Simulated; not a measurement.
# H4Mg2, r2SCAN: a self-consistent calculation at fixed positions

Program: an electronic-structure code (development build), plane waves with its own PAW datasets. The cell is a crystal's, with a point defect. It was generated, and needn't be a real material.

## Input

Lengths are in Å, energies in eV and positions fractional. Keys for the starting density, mixing and convergence are left out.

```yaml
crystal:
  lattice:
    - [4.330078, -0.004785, -0.056162]
    - [-0.004785, 4.425981, 0.105072]
    - [-0.037557, 0.070264, 2.988497]
  atoms:
    - { symbol: H, position: [0.293553, 0.30323, 0.935044] }
    - { symbol: Mg, position: [0.238643, 0.817302, 0.486268] }
    - { symbol: H, position: [0.740597, 0.693079, 0.022285] }
    - { symbol: H, position: [0.809835, 0.21151, 0.493527] }
    - { symbol: Mg, position: [0.043359, 0.982929, 0.985324] }
    - { symbol: H, position: [0.461036, 0.469705, 0.508093] }
kpoints:
  mp_grid: { grid: [4, 4, 6], shift: [0.0, 0.5, 0.0] }
magnetization:
  spin_polarized: false
scf:
  occupations: { method: fermi_dirac }
  lower_state_search: "off"
hamiltonian:
  pseudopotentials: { kind: paw }
  xc: r2scan
basis:
  ecutwfc: 500
```

## Result

- Free energy: -3906.2236 eV per cell, -651.0373 eV per atom (its zero depends on the PAW datasets)
- Energy extrapolated to zero smearing: -3906.2123 eV per cell
- Valence electrons: 24
- k-points at the start of the run: 48
- Spin: not polarised

Electrons near each atom are the smooth valence density's integral over a sphere (radii in Å: H 0.66, Mg 1.40). The spheres may overlap, only waves up to 11 Å⁻¹ are summed, and the values aren't ionic charges.

| Atom | Electrons |
|---|---|
| H 1 | 0.58 |
| Mg 2 | 9.64 |
| H 3 | 0.59 |
| H 4 | 0.60 |
| Mg 5 | 9.98 |
| H 6 | 0.57 |

Long-wave Fourier components of the smooth valence density, as its integral over the cell times exp(-iG·r), in electrons:

| h k l | d, Å | Re | Im |
|---|---|---|---|
| 0 1 0 | 4.422 | 10.3 | 7.32 |
| 1 0 0 | 4.329 | 7.67 | -9.62 |
| 1 -1 0 | 3.095 | 2.00 | -5.75 |
| 1 1 0 | 3.091 | 13.9 | -3.34 |
| 0 0 1 | 2.985 | 0.03 | 0.20 |
| 0 1 1 | 2.530 | 4.62 | -4.09 |
| 1 0 -1 | 2.487 | 5.92 | 3.85 |
| 1 0 1 | 2.429 | 5.72 | 4.66 |
| 0 1 -1 | 2.422 | 3.09 | -4.61 |
| 0 2 0 | 2.211 | 1.16 | 5.63 |
| 1 -1 -1 | 2.206 | 11.7 | -1.23 |
| 2 0 0 | 2.164 | -1.69 | -3.08 |
| 1 1 1 | 2.163 | -1.77 | 0.96 |
| 1 1 -1 | 2.132 | -1.32 | 1.02 |

This state isn't known to be the ground state.
